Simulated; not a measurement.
# BaDyF3, PBE: a self-consistent calculation at fixed positions

Program: an electronic-structure code (development build), plane waves with its own PAW datasets. The cell is a known structure type with other elements put in, then strained and with its atoms displaced. It was generated, and needn't be a real material.

## Input

Lengths are in Å, energies in eV and positions fractional. Keys for the starting density, mixing and convergence are left out.

```yaml
crystal:
  lattice:
    - [4.523968, -0.014542, 0.02571]
    - [-0.014542, 4.440358, -0.001963]
    - [0.02571, -0.001963, 4.493956]
  atoms:
    - { symbol: Ba, position: [0.993414, 0.987426, 0.991156] }
    - { symbol: Dy, position: [0.497435, 0.472255, 0.486712] }
    - { symbol: F, position: [0.51844, 0.492185, 0.042066] }
    - { symbol: F, position: [0.026856, 0.473087, 0.498159] }
    - { symbol: F, position: [0.512917, 0.982585, 0.516025] }
kpoints:
  mp_grid: { grid: [4, 4, 4], shift: [0.5, 0.0, 0.0] }
magnetization:
  spin_polarized: false
scf:
  occupations: { method: fermi_dirac }
  lower_state_search: "off"
hamiltonian:
  pseudopotentials: { kind: paw }
  xc: pbe
basis:
  ecutwfc: 420
```

## Result

- Free energy: -18982.5310 eV per cell, -3796.5062 eV per atom (its zero depends on the PAW datasets)
- Energy extrapolated to zero smearing: -18982.1306 eV per cell
- Valence electrons: 51
- k-points at the start of the run: 32
- Spin: not polarised

Electrons near each atom are the smooth valence density's integral over a sphere (radii in Å: Ba 1.40, Dy 1.40, F 0.96). The spheres may overlap, only waves up to 11 Å⁻¹ are summed, and the values aren't ionic charges.

| Atom | Electrons |
|---|---|
| Ba 1 | 7.38 |
| Dy 2 | 18.37 |
| F 3 | 6.76 |
| F 4 | 6.73 |
| F 5 | 6.73 |

Long-wave Fourier components of the smooth valence density, as its integral over the cell times exp(-iG·r), in electrons:

| h k l | d, Å | Re | Im |
|---|---|---|---|
| 1 0 0 | 4.524 | -16.4 | 0.16 |
| 0 0 1 | 4.494 | -16.5 | -2.10 |
| 0 1 0 | 4.440 | -16.0 | -2.98 |
| 1 0 1 | 3.206 | 11.9 | 3.66 |
| 1 -1 0 | 3.179 | 11.6 | -0.23 |
| 1 0 -1 | 3.170 | 11.5 | -0.66 |
| 0 1 -1 | 3.160 | 11.7 | -0.72 |
| 1 1 0 | 3.159 | 11.1 | 2.43 |
| 0 1 1 | 3.157 | 10.9 | 6.04 |
| 1 -1 1 | 2.606 | 5.19 | -4.23 |
| 1 1 1 | 2.593 | 6.15 | -4.58 |
| 1 -1 -1 | 2.585 | 6.03 | 0.83 |
| 1 1 -1 | 2.575 | 5.96 | 0.50 |
| 2 0 0 | 2.262 | 25.0 | -2.82 |

This state isn't known to be the ground state.
